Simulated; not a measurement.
# Sn6MoSr2Ni, LDA with spin-orbit coupling: a self-consistent calculation at fixed positions

Program: an electronic-structure code (development build), plane waves with its own PAW datasets. The cell is a known structure type with other elements put in, at an estimated volume. It was generated, and needn't be a real material.

## Input

Lengths are in Å, energies in eV and positions fractional. Keys for the starting density, mixing and convergence are left out.

```yaml
crystal:
  lattice:
    - [0.0, 4.886187, 4.886187]
    - [4.886187, 0.0, 4.886187]
    - [4.886187, 4.886187, 0.0]
  atoms:
    - { symbol: Sn, position: [0.75, 0.25, 0.25] }
    - { symbol: Sn, position: [0.25, 0.75, 0.25] }
    - { symbol: Sn, position: [0.25, 0.75, 0.75] }
    - { symbol: Sn, position: [0.75, 0.25, 0.75] }
    - { symbol: Sn, position: [0.25, 0.25, 0.75] }
    - { symbol: Sn, position: [0.75, 0.75, 0.25] }
    - { symbol: Mo, position: [0.0, 0.0, 0.0] }
    - { symbol: Sr, position: [0.25, 0.25, 0.25] }
    - { symbol: Sr, position: [0.75, 0.75, 0.75] }
    - { symbol: Ni, position: [0.5, 0.5, 0.5] }
kpoints:
  mp_grid: { grid: [3, 3, 3], shift: [0.0, 0.0, 0.0] }
magnetization:
  noncollinear: true
  spin_orbit: true
scf:
  occupations: { method: gaussian, width: 0.0185 }
hamiltonian:
  pseudopotentials: { kind: paw_fr }
  xc: lda
basis:
  ecutwfc: 420
```

## Result

- Free energy: -52796.8907 eV per cell, -5279.6891 eV per atom (its zero depends on the PAW datasets)
- Energy extrapolated to zero smearing: -52796.8879 eV per cell
- Valence electrons: 136
- k-points at the start of the run: 4
- Spin: spinor wavefunctions, with every site's spin moment under 0.01 μB

Electrons near each atom are the smooth valence density's integral over a sphere (radii in Å: Sn 1.40, Mo 1.40, Sr 1.40, Ni 1.38). The spheres may overlap, only waves up to 11 Å⁻¹ are summed, and the values aren't ionic charges.

| Atom | Electrons |
|---|---|
| Sn 1 | 12.50 |
| Sn 2 | 12.50 |
| Sn 3 | 12.50 |
| Sn 4 | 12.50 |
| Sn 5 | 12.50 |
| Sn 6 | 12.50 |
| Mo 7 | 13.53 |
| Sr 8 | 8.09 |
| Sr 9 | 8.09 |
| Ni 10 | 18.21 |

Long-wave Fourier components of the smooth valence density, as its integral over the cell times exp(-iG·r), in electrons:

| h k l | d, Å | Re | Im |
|---|---|---|---|
| 0 0 1 | 5.642 | -4.77 | 0.00 |
| 0 1 0 | 5.642 | -4.77 | 0.00 |
| 1 0 0 | 5.642 | -4.77 | 0.00 |
| 1 1 1 | 5.642 | -4.77 | 0.00 |
| 0 1 1 | 4.886 | 35.3 | 0.00 |
| 1 0 1 | 4.886 | 35.3 | 0.00 |
| 1 1 0 | 4.886 | 35.3 | 0.00 |
| 1 2 1 | 3.455 | 15.9 | 0.00 |
| 2 1 1 | 3.455 | 15.9 | 0.00 |
| 0 1 -1 | 3.455 | 15.9 | 0.00 |
| 1 0 -1 | 3.455 | 15.9 | 0.00 |
| 1 1 2 | 3.455 | 15.9 | 0.00 |
| 1 -1 0 | 3.455 | 15.9 | 0.00 |
| 1 1 -1 | 2.946 | -5.88 | 0.00 |

This state isn't known to be the ground state.
